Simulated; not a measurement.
# H6Cs2Be2, revPBE0: a self-consistent calculation at fixed positions

Program: an electronic-structure code (development build), plane waves with its own PAW datasets. The cell is strained, with displaced atoms. It was generated, and needn't be a real material.

## Input

Lengths are in Å, energies in eV and positions fractional. Keys for the starting density, mixing and convergence are left out.

```yaml
crystal:
  lattice:
    - [4.970993, 0.036468, 0.005767]
    - [0.042471, 5.747445, 0.044061]
    - [-2.352127, 0.038075, 7.482437]
  atoms:
    - { symbol: H, position: [0.908437, 0.255921, 0.642724] }
    - { symbol: H, position: [0.087714, 0.747734, 0.359371] }
    - { symbol: Cs, position: [0.175223, 0.759592, 0.768163] }
    - { symbol: Cs, position: [0.815343, 0.254865, 0.225556] }
    - { symbol: H, position: [0.692706, 0.455423, 0.818799] }
    - { symbol: H, position: [0.310415, 0.949912, 0.177486] }
    - { symbol: H, position: [0.297623, 0.546726, 0.172738] }
    - { symbol: H, position: [0.697621, 0.05095, 0.828912] }
    - { symbol: Be, position: [0.765017, 0.246037, 0.764807] }
    - { symbol: Be, position: [0.239233, 0.758967, 0.241833] }
kpoints:
  mp_grid: { grid: [2, 2, 1], shift: [0, 0, 0] }
magnetization:
  spin_polarized: false
scf:
  occupations: { method: cold, width: 0.034 }
hamiltonian:
  pseudopotentials: { kind: paw }
  xc: revpbe0
basis:
  ecutwfc: 420
```

## Result

The hybrid ran on the mesh above. Its free energy and density were then corrected to a 4×3×3 mesh, by adding the change that a revPBE run showed between the two meshes.

- Free energy: -11643.7277 eV per cell, -1164.3728 eV per atom (its zero depends on the PAW datasets)
- Valence electrons: 28
- k-points at the start of the run: 4
- Spin: not polarised

Electrons near each atom are the smooth valence density's integral over a sphere (radii in Å: H 0.66, Cs 1.40, Be 1.31). The spheres may overlap, only waves up to 11 Å⁻¹ are summed, and the values aren't ionic charges.

| Atom | Electrons |
|---|---|
| H 1 | 0.73 |
| H 2 | 0.73 |
| Cs 3 | 6.70 |
| Cs 4 | 6.70 |
| H 5 | 0.73 |
| H 6 | 0.75 |
| H 7 | 0.71 |
| H 8 | 0.75 |
| Be 9 | 2.48 |
| Be 10 | 2.44 |

Long-wave Fourier components of the smooth valence density, as its integral over the cell times exp(-iG·r), in electrons:

| h k l | d, Å | Re | Im |
|---|---|---|---|
| 0 0 1 | 7.484 | 2.76 | 0.05 |
| 0 1 0 | 5.747 | 0.21 | -0.01 |
| 1 0 0 | 4.743 | 5.33 | 0.16 |
| 1 0 -1 | 4.690 | -4.46 | -0.07 |
| 0 1 1 | 4.591 | -5.82 | 0.13 |
| 0 1 -1 | 4.525 | 5.84 | -0.62 |
| 0 0 2 | 3.742 | -12.8 | -0.28 |
| 1 1 0 | 3.692 | 11.5 | -0.13 |
| 1 1 -1 | 3.650 | 3.39 | -0.20 |
| 1 -1 0 | 3.625 | -11.2 | -0.57 |
| 1 -1 -1 | 3.618 | -3.55 | -0.22 |
| 1 0 1 | 3.555 | 0.48 | 0.41 |
| 1 0 -2 | 3.489 | -2.81 | 0.01 |
| 0 1 2 | 3.158 | -2.49 | 0.14 |

This state isn't known to be the ground state.
